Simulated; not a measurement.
# CsF6In, BLYP: a self-consistent calculation at fixed positions

Program: an electronic-structure code (development build), plane waves with its own PAW datasets. The cell is a slab in vacuum. It was generated, and needn't be a real material.

## Input

Lengths are in Å, energies in eV and positions fractional. Keys for the starting density, mixing and convergence are left out.

```yaml
crystal:
  lattice:
    - [7.699456, 0.0, 0.0]
    - [-0.044859, -5.287818, 0.0]
    - [0.0, 0.0, 13.541219]
  atoms:
    - { symbol: Cs, position: [0.16942, 0.420079, 0.177823] }
    - { symbol: F, position: [0.634696, 0.089079, 0.043789] }
    - { symbol: F, position: [0.859547, 0.733344, 0.125221] }
    - { symbol: F, position: [0.512758, 0.635248, 0.144101] }
    - { symbol: F, position: [0.205214, 0.865653, 0.037656] }
    - { symbol: F, position: [0.476154, 0.117619, 0.22469] }
    - { symbol: F, position: [0.828632, 0.186093, 0.199163] }
    - { symbol: In, position: [0.665883, 0.917016, 0.174641] }
kpoints:
  mp_grid: { grid: [3, 4, 1], shift: [0.0, 0.5, 0.0] }
magnetization:
  spin_polarized: false
scf:
  occupations: { method: fermi_dirac }
  lower_state_search: "off"
hamiltonian:
  pseudopotentials: { kind: paw }
  xc: blyp
basis:
  ecutwfc: 420
```

## Result

- Free energy: -16163.9863 eV per cell, -2020.4983 eV per atom (its zero depends on the PAW datasets)
- Energy extrapolated to zero smearing: -16163.7280 eV per cell
- Valence electrons: 64
- k-points at the start of the run: 6
- Spin: not polarised

Electrons near each atom are the smooth valence density's integral over a sphere (radii in Å: Cs 1.40, F 0.96, In 1.40). The spheres may overlap, only waves up to 11 Å⁻¹ are summed, and the values aren't ionic charges.

| Atom | Electrons |
|---|---|
| Cs 1 | 6.66 |
| F 2 | 6.55 |
| F 3 | 6.65 |
| F 4 | 6.64 |
| F 5 | 6.38 |
| F 6 | 6.66 |
| F 7 | 6.66 |
| In 8 | 12.26 |

Long-wave Fourier components of the smooth valence density, as its integral over the cell times exp(-iG·r), in electrons:

| h k l | d, Å | Re | Im |
|---|---|---|---|
| 0 0 1 | 13.541 | 35.4 | -45.8 |
| 1 0 0 | 7.699 | -10.9 | 12.9 |
| 0 0 2 | 6.771 | -12.4 | -40.5 |
| 1 0 1 | 6.693 | 6.95 | 14.6 |
| 1 0 -1 | 6.693 | -16.4 | -2.52 |
| 0 1 0 | 5.288 | 15.9 | 4.47 |
| 1 0 2 | 5.084 | 15.8 | -1.45 |
| 1 0 -2 | 5.084 | -7.10 | -12.7 |
| 0 1 1 | 4.926 | 10.0 | -1.49 |
| 0 1 -1 | 4.926 | 9.16 | 16.4 |
| 0 0 3 | 4.514 | -24.1 | -3.85 |
| 1 -1 0 | 4.376 | -8.49 | 10.9 |
| 1 1 0 | 4.342 | -8.19 | 12.2 |
| 0 1 2 | 4.167 | 9.07 | 1.69 |

This state isn't known to be the ground state.
